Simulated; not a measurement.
# BaB2Zn2, r2SCAN: a self-consistent calculation at fixed positions

Program: an electronic-structure code (development build), plane waves with its own PAW datasets. The cell is a known structure type with other elements put in, at an estimated volume. It was generated, and needn't be a real material.

## Input

Lengths are in Å, energies in eV and positions fractional. Keys for the starting density, mixing and convergence are left out.

```yaml
crystal:
  lattice:
    - [0.0, 3.73662, 0.0]
    - [3.73662, 0.0, 0.0]
    - [1.86831, 1.86831, -6.149292]
  atoms:
    - { symbol: Ba, position: [0.0, 0.0, 0.0] }
    - { symbol: B, position: [0.3607, 0.3607, 0.2786] }
    - { symbol: B, position: [0.6393, 0.6393, 0.7214] }
    - { symbol: Zn, position: [0.75, 0.25, 0.5] }
    - { symbol: Zn, position: [0.25, 0.75, 0.5] }
kpoints:
  mp_grid: { grid: [5, 5, 3], shift: [0.5, 0.5, 0.0] }
magnetization:
  spin_polarized: false
scf:
  occupations: { method: fermi_dirac, width: 0.0505 }
  lower_state_search: "off"
hamiltonian:
  pseudopotentials: { kind: paw }
  xc: r2scan
basis:
  ecutwfc: 500
```

## Result

- Free energy: -12926.8341 eV per cell, -2585.3668 eV per atom (its zero depends on the PAW datasets)
- Energy extrapolated to zero smearing: -12926.8253 eV per cell
- Valence electrons: 40
- k-points at the start of the run: 24
- Spin: not polarised

Electrons near each atom are the smooth valence density's integral over a sphere (radii in Å: Ba 1.40, B 1.15, Zn 1.40). The spheres may overlap, only waves up to 11 Å⁻¹ are summed, and the values aren't ionic charges.

| Atom | Electrons |
|---|---|
| Ba 1 | 7.40 |
| B 2 | 2.48 |
| B 3 | 2.48 |
| Zn 4 | 11.56 |
| Zn 5 | 11.56 |

Long-wave Fourier components of the smooth valence density, as its integral over the cell times exp(-iG·r), in electrons:

| h k l | d, Å | Re | Im |
|---|---|---|---|
| 0 0 1 | 6.149 | -15.2 | 0.00 |
| 0 1 0 | 3.575 | 2.26 | 0.00 |
| 0 1 1 | 3.575 | 2.27 | 0.00 |
| 1 0 0 | 3.575 | 2.26 | 0.00 |
| 1 0 1 | 3.575 | 2.27 | 0.00 |
| 0 0 2 | 3.075 | 17.9 | 0.00 |
| 0 1 2 | 2.762 | 4.82 | 0.00 |
| 0 1 -1 | 2.762 | 4.82 | 0.00 |
| 1 0 2 | 2.762 | 4.82 | 0.00 |
| 1 0 -1 | 2.762 | 4.82 | 0.00 |
| 1 1 1 | 2.642 | -11.0 | 0.00 |
| 1 -1 0 | 2.642 | -11.0 | 0.00 |
| 1 1 0 | 2.428 | 16.6 | 0.00 |
| 1 1 2 | 2.428 | 16.6 | 0.00 |

This state isn't known to be the ground state.
